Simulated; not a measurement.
# Na2N4P2, PBE with spin-orbit coupling: a self-consistent calculation at fixed positions

Program: an electronic-structure code (development build), plane waves with its own PAW datasets. The cell is strained, with displaced atoms. It was generated, and needn't be a real material.

## Input

Lengths are in Å, energies in eV and positions fractional. Keys for the starting density, mixing and convergence are left out.

```yaml
crystal:
  lattice:
    - [-2.428184, 2.406525, 3.39925]
    - [2.397633, -2.400729, 3.373344]
    - [2.431723, 2.404268, -3.395119]
  atoms:
    - { symbol: Na, position: [0.501039, 0.514369, 0.003415] }
    - { symbol: Na, position: [0.23982, 0.745138, 0.483466] }
    - { symbol: "N", position: [0.374004, 0.252498, 0.373009] }
    - { symbol: "N", position: [0.7538, 0.132321, 0.137004] }
    - { symbol: "N", position: [0.883353, 0.004094, 0.637189] }
    - { symbol: "N", position: [0.997395, 0.612473, 0.883115] }
    - { symbol: P, position: [0.012888, 0.020417, 0.026652] }
    - { symbol: P, position: [0.745842, 0.245659, 0.48916] }
kpoints:
  mp_grid: { grid: [5, 5, 5], shift: [0.5, 0.0, 0.0] }
magnetization:
  noncollinear: true
  spin_orbit: true
scf:
  occupations: { method: gaussian, width: 0.0212 }
hamiltonian:
  pseudopotentials: { kind: paw_fr }
  xc: pbe
basis:
  ecutwfc: 420
```

## Result

- Free energy: -6023.8890 eV per cell, -752.9861 eV per atom (its zero depends on the PAW datasets)
- Energy extrapolated to zero smearing: -6023.8890 eV per cell
- Valence electrons: 48
- k-points at the start of the run: 63
- Spin: spinor wavefunctions, with every site's spin moment under 0.01 μB

Electrons near each atom are the smooth valence density's integral over a sphere (radii in Å: Na 1.40, N 1.02, P 1.39). The spheres may overlap, only waves up to 11 Å⁻¹ are summed, and the values aren't ionic charges.

| Atom | Electrons |
|---|---|
| Na 1 | 8.60 |
| Na 2 | 8.63 |
| N 3 | 5.59 |
| N 4 | 5.57 |
| N 5 | 5.44 |
| N 6 | 5.39 |
| P 7 | 8.32 |
| P 8 | 8.56 |

Long-wave Fourier components of the smooth valence density, as the integral over the cell of the density times exp(-iG·r), in electrons:

| h k l | d, Å | Re | Im |
|---|---|---|---|
| 1 0 -1 | 3.949 | -0.36 | 0.78 |
| 1 0 0 | 3.925 | -0.01 | -0.96 |
| 0 1 -1 | 3.919 | -1.49 | -0.25 |
| 0 1 0 | 3.915 | -1.33 | 0.61 |
| 0 0 1 | 3.411 | 0.19 | -1.52 |
| 1 -1 0 | 3.406 | -0.12 | 0.55 |
| 1 1 -1 | 3.386 | -0.70 | -0.56 |
| 1 -1 -1 | 2.415 | 8.01 | 0.11 |
| 2 0 -1 | 2.410 | 13.8 | -8.00 |
| 1 1 -2 | 2.409 | 13.0 | 7.19 |
| 1 -1 1 | 2.405 | 7.70 | 1.37 |
| 1 1 0 | 2.397 | 13.7 | 7.49 |
| 0 2 -1 | 2.392 | 14.0 | -10.0 |
| 1 0 -2 | 2.062 | -11.1 | -4.48 |

This state isn't known to be the ground state.
